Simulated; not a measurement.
# Co2Pd4Tb4, PBEsol: a self-consistent calculation at fixed positions

Program: an electronic-structure code (development build), plane waves with its own PAW datasets. The cell is a known structure type with other elements put in, at an estimated volume. It was generated, and needn't be a real material.

## Input

Lengths are in Å, energies in eV and positions fractional. Keys for the starting density, mixing and convergence are left out.

```yaml
crystal:
  lattice:
    - [7.54737, 0.0, 0.0]
    - [0.0, 7.54737, 0.0]
    - [0.0, 0.0, 3.76646]
  atoms:
    - { symbol: Co, position: [0.0, 0.0, 0.0] }
    - { symbol: Co, position: [0.5, 0.5, 0.0] }
    - { symbol: Pd, position: [0.36806, 0.86806, 0.0] }
    - { symbol: Pd, position: [0.13194, 0.36806, 0.0] }
    - { symbol: Pd, position: [0.63194, 0.13194, 0.0] }
    - { symbol: Pd, position: [0.86806, 0.63194, 0.0] }
    - { symbol: Tb, position: [0.16867, 0.66867, 0.5] }
    - { symbol: Tb, position: [0.33133, 0.16867, 0.5] }
    - { symbol: Tb, position: [0.83133, 0.33133, 0.5] }
    - { symbol: Tb, position: [0.66867, 0.83133, 0.5] }
kpoints:
  mp_grid: { grid: [3, 3, 5], shift: [0.5, 0.5, 0.0] }
magnetization:
  spin_polarized: false
scf:
  occupations: { method: fermi_dirac }
  lower_state_search: "off"
hamiltonian:
  pseudopotentials: { kind: paw }
  xc: pbesol
basis:
  ecutwfc: 420
```

## Result

- Free energy: -77143.7536 eV per cell, -7714.3754 eV per atom (its zero depends on the PAW datasets)
- Energy extrapolated to zero smearing: -77141.9457 eV per cell
- Valence electrons: 182
- k-points at the start of the run: 9
- Spin: not polarised

Electrons near each atom are the smooth valence density's integral over a sphere (radii in Å: Co 1.39, Pd 1.40, Tb 1.40). The spheres may overlap, only waves up to 11 Å⁻¹ are summed, and the values aren't ionic charges.

| Atom | Electrons |
|---|---|
| Co 1 | 16.11 |
| Co 2 | 16.11 |
| Pd 3 | 17.34 |
| Pd 4 | 17.34 |
| Pd 5 | 17.34 |
| Pd 6 | 17.34 |
| Tb 7 | 16.88 |
| Tb 8 | 16.88 |
| Tb 9 | 16.88 |
| Tb 10 | 16.88 |

Long-wave Fourier components of the smooth valence density, as its integral over the cell times exp(-iG·r), in electrons:

| h k l | d, Å | Re | Im |
|---|---|---|---|
| 1 1 0 | 5.337 | -12.8 | 0.00 |
| 1 -1 0 | 5.337 | -12.8 | 0.00 |
| 0 2 0 | 3.774 | -5.12 | 0.00 |
| 2 0 0 | 3.774 | -5.12 | 0.00 |
| 0 0 1 | 3.767 | 28.1 | 0.00 |
| 1 2 0 | 3.375 | -0.40 | 0.00 |
| 1 -2 0 | 3.375 | 0.40 | 0.00 |
| 2 1 0 | 3.375 | 0.40 | 0.00 |
| 2 -1 0 | 3.375 | -0.40 | 0.00 |
| 1 1 1 | 3.077 | 15.1 | 0.00 |
| 1 1 -1 | 3.077 | 15.1 | 0.00 |
| 1 -1 1 | 3.077 | 15.1 | 0.00 |
| 1 -1 -1 | 3.077 | 15.1 | 0.00 |
| 2 2 0 | 2.668 | 35.4 | 0.00 |

This state isn't known to be the ground state.
